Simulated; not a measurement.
# BPr3Co2, r2SCAN: a self-consistent calculation at fixed positions

Program: an electronic-structure code (development build), plane waves with its own PAW datasets. The system is an isolated atom, molecule or cluster in a periodic box.

## Input

Lengths are in Å, energies in eV and positions fractional. Keys for the starting density, mixing and convergence are left out.

```yaml
crystal:
  lattice:
    - [14.055499, 0.0, 0.0]
    - [0.0, 14.055499, 0.0]
    - [0.0, 0.0, 14.055499]
  atoms:
    - { symbol: B, position: [0.5, 0.5, 0.5] }
    - { symbol: Pr, position: [0.624694249, 0.375305751, 0.58620484] }
    - { symbol: Pr, position: [0.375305751, 0.375305751, 0.58620484] }
    - { symbol: Pr, position: [0.624694249, 0.624694249, 0.58620484] }
    - { symbol: Co, position: [0.375305751, 0.5, 0.41379516] }
    - { symbol: Co, position: [0.5, 0.375305751, 0.41379516] }
kpoints:
  mp_grid: { grid: [1, 1, 1], shift: [0.0, 0.0, 0.0] }
magnetization:
  spin_polarized: false
scf:
  occupations: { method: fermi_dirac }
hamiltonian:
  pseudopotentials: { kind: paw }
  xc: r2scan
basis:
  ecutwfc: 500
```

## Result

- Free energy: -31247.0140 eV per cell, -5207.8357 eV per atom (its zero depends on the PAW datasets)
- Energy extrapolated to zero smearing: -31246.3020 eV per cell
- Valence electrons: 76
- k-points at the start of the run: 1
- Spin: not polarised

Electrons near each atom are the smooth valence density's integral over a sphere (radii in Å: B 1.15, Pr 1.40, Co 1.39). The spheres may overlap, only waves up to 11 Å⁻¹ are summed, and the values aren't ionic charges.

| Atom | Electrons |
|---|---|
| B 1 | 2.52 |
| Pr 2 | 10.41 |
| Pr 3 | 10.40 |
| Pr 4 | 10.37 |
| Co 5 | 16.25 |
| Co 6 | 16.32 |

Long-wave Fourier components of the smooth valence density, as its integral over the cell times exp(-iG·r), in electrons:

| h k l | d, Å | Re | Im |
|---|---|---|---|
| 0 0 1 | 14.056 | -63.5 | 1.55 |
| 0 1 0 | 14.056 | -58.0 | -20.5 |
| 1 0 0 | 14.056 | -58.0 | -3.17 |
| 0 1 1 | 9.939 | 46.8 | 18.8 |
| 0 1 -1 | 9.939 | 50.5 | 15.5 |
| 1 0 1 | 9.939 | 38.3 | 4.69 |
| 1 0 -1 | 9.939 | 59.0 | 1.29 |
| 1 1 0 | 9.939 | 38.4 | 23.3 |
| 1 -1 0 | 9.939 | 49.9 | -12.0 |
| 1 1 1 | 8.115 | -20.6 | -25.7 |
| 1 1 -1 | 8.115 | -44.3 | -13.9 |
| 1 -1 1 | 8.115 | -36.0 | 9.39 |
| 1 -1 -1 | 8.115 | -47.8 | 10.1 |
| 0 0 2 | 7.028 | 33.1 | 0.02 |

This state isn't known to be the ground state.
